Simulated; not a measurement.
# O6Ti2Ba2, r2SCAN +U: a self-consistent calculation at fixed positions

Program: an electronic-structure code (development build), plane waves with its own PAW datasets. The cell matches entry 1542189 of the Crystallography Open Database, at 0.976 times its volume per atom.

## Input

Lengths are in Å, energies in eV and positions fractional. Keys for the starting density, mixing and convergence are left out.

```yaml
crystal:
  lattice:
    - [4.04976006, 4.04976006, 0.0]
    - [0.0, 4.04976006, 4.04976006]
    - [4.04976006, 0.0, 4.04976006]
  atoms:
    - { symbol: O, position: [0.25, 0.75, 0.75] }
    - { symbol: O, position: [0.75, 0.25, 0.25] }
    - { symbol: O, position: [0.25, 0.75, 0.25] }
    - { symbol: O, position: [0.75, 0.25, 0.75] }
    - { symbol: O, position: [0.25, 0.25, 0.75] }
    - { symbol: O, position: [0.75, 0.75, 0.25] }
    - { symbol: Ti, position: [0.25, 0.25, 0.25] }
    - { symbol: Ti, position: [0.75, 0.75, 0.75] }
    - { symbol: Ba, position: [0.0, 0.0, 0.0] }
    - { symbol: Ba, position: [0.5, 0.5, 0.5] }
kpoints:
  mp_grid: { grid: [4, 4, 4], shift: [0.0, 0.0, 0.0] }
magnetization:
  spin_polarized: true
scf:
  occupations: { method: fermi_dirac }
hamiltonian:
  pseudopotentials: { kind: paw }
  xc: r2scan
  hubbard:
    projectors: all-electron-ortho-atomic
    sites:
      - { species: Ti, l: d, u_eff: 5.46 }
      - { species: O, l: p, u_eff: 2.97 }
basis:
  ecutwfc: 500
```

## Result

- Free energy: -20323.8073 eV per cell, -2032.3807 eV per atom (its zero depends on the PAW datasets)
- Energy extrapolated to zero smearing: -20323.7593 eV per cell
- Valence electrons: 80
- k-points at the start of the run: 8
- Spin: collinear
- Total spin moment of the cell: about 4.3 μB

Electrons near each atom are the smooth valence density's integral over a sphere (radii in Å: O 0.95, Ti 1.40, Ba 1.40). The spheres may overlap, only waves up to 11 Å⁻¹ are summed, and the values aren't ionic charges. The spin moments are the program's own, from other spheres that don't overlap.

| Atom | Electrons | Spin moment, μB |
|---|---|---|
| O 1 | 5.84 | 0.02 |
| O 2 | 5.84 | 0.02 |
| O 3 | 5.84 | 0.02 |
| O 4 | 5.84 | 0.02 |
| O 5 | 5.84 | 0.02 |
| O 6 | 5.84 | 0.02 |
| Ti 7 | 10.16 | 1.80 |
| Ti 8 | 10.16 | 1.80 |
| Ba 9 | 8.72 | 0.02 |
| Ba 10 | 8.72 | 0.02 |

Long-wave Fourier components of the smooth valence density, as its integral over the cell times exp(-iG·r), in electrons:

| h k l | d, Å | Re | Im |
|---|---|---|---|
| 0 1 1 | 4.050 | 4.16 | 0.00 |
| 1 0 1 | 4.050 | 4.16 | 0.00 |
| 1 1 0 | 4.050 | 4.16 | 0.00 |
| 0 1 -1 | 2.864 | 11.4 | 0.00 |
| 1 0 -1 | 2.864 | 11.4 | 0.00 |
| 1 1 2 | 2.864 | 11.4 | 0.00 |
| 1 2 1 | 2.864 | 11.4 | 0.00 |
| 1 -1 0 | 2.864 | 11.4 | 0.00 |
| 2 1 1 | 2.864 | 11.4 | 0.00 |
| 0 0 2 | 2.338 | -30.3 | 0.00 |
| 0 2 0 | 2.338 | -30.3 | 0.00 |
| 2 0 0 | 2.338 | -30.3 | 0.00 |
| 2 2 2 | 2.338 | -30.3 | 0.00 |
| 0 2 2 | 2.025 | 31.1 | 0.00 |

This state isn't known to be the ground state.
